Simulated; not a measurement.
# NaO2Rh, PBE with spin-orbit coupling: a self-consistent calculation at fixed positions

Program: an electronic-structure code (development build), plane waves with its own PAW datasets. The cell is strained, with displaced atoms. It was generated, and needn't be a real material.

## Input

Lengths are in Å, energies in eV and positions fractional. Keys for the starting density, mixing and convergence are left out.

```yaml
crystal:
  lattice:
    - [3.088431, -0.026948, 0.017059]
    - [-1.567553, 2.6693, 0.039554]
    - [0.044068, -1.677759, 5.061197]
  atoms:
    - { symbol: Na, position: [0.982521, 0.99239, 0.989616] }
    - { symbol: O, position: [0.211935, 0.423107, 0.696308] }
    - { symbol: O, position: [0.77872, 0.523032, 0.30128] }
    - { symbol: Rh, position: [0.513981, 0.024745, 0.505603], spin: 1, spin_axis: [0.00826, -0.31465, 0.94917] }
kpoints:
  mp_grid: { grid: [7, 7, 4], shift: [0.0, 0.5, 0.5] }
magnetization:
  noncollinear: true
  spin_orbit: true
scf:
  occupations: { method: gaussian, width: 0.022 }
hamiltonian:
  pseudopotentials: { kind: paw_fr }
  xc: pbe
basis:
  ecutwfc: 420
```

## Result

- Free energy: -9025.1945 eV per cell, -2256.2986 eV per atom (its zero depends on the PAW datasets)
- Energy extrapolated to zero smearing: -9025.1945 eV per cell
- Valence electrons: 38
- k-points at the start of the run: 196
- Spin: spinor wavefunctions, with every site's spin moment under 0.01 μB

Electrons near each atom are the smooth valence density's integral over a sphere (radii in Å: Na 1.40, O 0.95, Rh 1.40). The spheres may overlap, only waves up to 11 Å⁻¹ are summed, and the values aren't ionic charges.

| Atom | Electrons |
|---|---|
| Na 1 | 8.57 |
| O 2 | 5.75 |
| O 3 | 5.71 |
| Rh 4 | 16.86 |

Long-wave Fourier components of the smooth valence density, as the integral over the cell of the density times exp(-iG·r), in electrons:

| h k l | d, Å | Re | Im |
|---|---|---|---|
| 0 0 1 | 5.090 | -9.83 | 0.98 |
| 1 -1 0 | 2.653 | -2.40 | -0.35 |
| 1 0 0 | 2.622 | -1.49 | 1.56 |
| 0 1 -1 | 2.599 | -2.93 | 1.00 |
| 0 0 2 | 2.545 | 8.89 | 0.07 |
| 0 1 0 | 2.536 | 7.77 | -2.39 |
| 1 -1 1 | 2.531 | 7.63 | 2.10 |
| 1 0 -1 | 2.481 | 7.35 | -0.36 |
| 1 -1 -1 | 2.208 | 19.5 | -0.13 |
| 1 0 1 | 2.205 | 19.1 | 0.26 |
| 0 1 -2 | 2.143 | 19.1 | -0.13 |
| 0 1 1 | 2.041 | 2.17 | 2.57 |
| 1 -1 2 | 2.010 | 1.56 | 0.65 |
| 1 0 -2 | 1.974 | 1.17 | 0.05 |

This state isn't known to be the ground state.
